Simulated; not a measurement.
# N2Pd2I2, r2SCANh: a self-consistent calculation at fixed positions

Program: an electronic-structure code (development build), plane waves with its own PAW datasets. The cell is a known structure type with other elements put in, then strained and with its atoms displaced. It was generated, and needn't be a real material.

## Input

Lengths are in Å, energies in eV and positions fractional. Keys for the starting density, mixing and convergence are left out.

```yaml
crystal:
  lattice:
    - [3.902057, -0.043051, -0.068673]
    - [-0.038398, 3.360959, -0.035951]
    - [-0.156042, -0.09159, 9.015254]
  atoms:
    - { symbol: "N", position: [0.011152, 0.931089, 0.964317] }
    - { symbol: "N", position: [0.480275, 0.494758, 0.015287] }
    - { symbol: Pd, position: [0.977382, 0.444872, 0.085774] }
    - { symbol: Pd, position: [0.563752, 0.978164, 0.928232] }
    - { symbol: I, position: [0.976324, 0.992354, 0.31321] }
    - { symbol: I, position: [0.52587, 0.460241, 0.712484] }
kpoints:
  mp_grid: { grid: [3, 3, 1], shift: [0, 0, 0] }
magnetization:
  spin_polarized: false
scf:
  occupations: { method: fermi_dirac, width: 0.0368 }
hamiltonian:
  pseudopotentials: { kind: paw }
  xc: r2scanh
basis:
  ecutwfc: 500
```

## Result

The hybrid ran on the mesh above. Its free energy and density were then corrected to a 5×5×2 mesh, by adding the change that an r2SCAN run showed between the two meshes.

- Free energy: -29788.3214 eV per cell, -4964.7202 eV per atom (its zero depends on the PAW datasets)
- Valence electrons: 80
- k-points at the start of the run: 5
- Spin: not polarised

Electrons near each atom are the smooth valence density's integral over a sphere (radii in Å: N 1.02, Pd 1.40, I 1.40). The spheres may overlap, only waves up to 11 Å⁻¹ are summed, and the values aren't ionic charges.

| Atom | Electrons |
|---|---|
| N 1 | 5.07 |
| N 2 | 5.06 |
| Pd 3 | 17.93 |
| Pd 4 | 18.62 |
| I 5 | 15.15 |
| I 6 | 15.18 |

Long-wave Fourier components of the smooth valence density, as its integral over the cell times exp(-iG·r), in electrons:

| h k l | d, Å | Re | Im |
|---|---|---|---|
| 0 0 1 | 9.009 | 29.4 | 0.06 |
| 0 0 2 | 4.505 | 2.70 | 3.05 |
| 1 0 0 | 3.900 | 1.05 | 10.2 |
| 1 0 -1 | 3.626 | -0.03 | 36.7 |
| 1 0 1 | 3.534 | -2.94 | -27.5 |
| 0 1 0 | 3.360 | 0.60 | -3.35 |
| 0 1 -1 | 3.170 | -0.95 | 7.37 |
| 0 1 1 | 3.126 | -1.23 | -7.89 |
| 0 0 3 | 3.003 | 23.7 | -3.09 |
| 1 0 -2 | 3.001 | 2.80 | 5.17 |
| 1 0 2 | 2.898 | -1.86 | -4.22 |
| 0 1 -2 | 2.721 | 9.06 | -27.6 |
| 0 1 2 | 2.666 | -3.43 | 31.0 |
| 1 -1 0 | 2.575 | 3.51 | 3.49 |

This state isn't known to be the ground state.
